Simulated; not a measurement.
# S2TmRb, PBEsol with spin-orbit coupling: a self-consistent calculation at fixed positions

Program: an electronic-structure code (development build), plane waves with its own PAW datasets. The cell is a known structure type with other elements put in, at an estimated volume. It was generated, and needn't be a real material.

## Input

Lengths are in Å, energies in eV and positions fractional. Keys for the starting density, mixing and convergence are left out.

```yaml
crystal:
  lattice:
    - [1.8964, 3.284652, 0.0]
    - [-1.8964, 3.284652, 0.0]
    - [0.0, -2.189768, 7.129878]
  atoms:
    - { symbol: S, position: [0.223, 0.223, 0.669] }
    - { symbol: S, position: [0.777, 0.777, 0.331] }
    - { symbol: Tm, position: [0.5, 0.5, 0.5], spin: 2, spin_axis: [0.5, 0.86602, 0.0] }
    - { symbol: Rb, position: [0.0, 0.0, 0.0] }
kpoints:
  mp_grid: { grid: [6, 6, 3], shift: [0.0, 0.0, 0.5] }
magnetization:
  noncollinear: true
  spin_orbit: true
scf:
  occupations: { method: fermi_dirac }
hamiltonian:
  pseudopotentials: { kind: paw_fr }
  xc: pbesol
basis:
  ecutwfc: 420
```

## Result

- Free energy: -17803.6730 eV per cell, -4450.9183 eV per atom (its zero depends on the PAW datasets)
- Energy extrapolated to zero smearing: -17803.5792 eV per cell
- Valence electrons: 44
- k-points at the start of the run: 56
- Spin: spinor wavefunctions
- Total spin moment of the cell: about (0.0, 1.6, -0.5) μB

Electrons near each atom are the smooth valence density's integral over a sphere (radii in Å: S 1.32, Tm 1.40, Rb 1.40). The spheres may overlap, only waves up to 11 Å⁻¹ are summed, and the values aren't ionic charges. The spin moments are the program's own, under a smooth weight round each atom that overlaps its neighbours', so an atom can show some of a neighbour's spin and they needn't add up to the total.

| Atom | Electrons | Spin moment (x, y, z), μB |
|---|---|---|
| S 1 | 5.58 | 0.00, 0.07, -0.02 |
| S 2 | 5.58 | 0.00, 0.07, -0.02 |
| Tm 3 | 21.26 | 0.00, 1.33, -0.40 |
| Rb 4 | 7.49 | 0.00, 0.01, 0.00 |

Long-wave Fourier components of the smooth valence density, as its integral over the cell times exp(-iG·r), in electrons:

| h k l | d, Å | Re | Im |
|---|---|---|---|
| 0 0 1 | 7.130 | -18.7 | 0.00 |
| 0 0 2 | 3.565 | 18.5 | 0.00 |
| 0 1 0 | 3.247 | -10.7 | 0.00 |
| 1 0 0 | 3.247 | -10.7 | 0.00 |
| 1 1 -1 | 3.247 | -10.7 | 0.00 |
| 0 1 -1 | 3.140 | 15.0 | 0.00 |
| 1 0 -1 | 3.140 | 15.0 | 0.00 |
| 1 1 0 | 3.140 | 15.0 | 0.00 |
| 0 1 1 | 2.799 | 22.5 | 0.00 |
| 1 0 1 | 2.799 | 22.5 | 0.00 |
| 1 1 -2 | 2.799 | 22.5 | 0.00 |
| 0 1 -2 | 2.605 | -7.95 | 0.00 |
| 1 0 -2 | 2.605 | -7.95 | 0.00 |
| 1 1 1 | 2.605 | -7.95 | 0.00 |

This state isn't known to be the ground state. An open f shell has many self-consistent states, and a run often ends in a higher one.
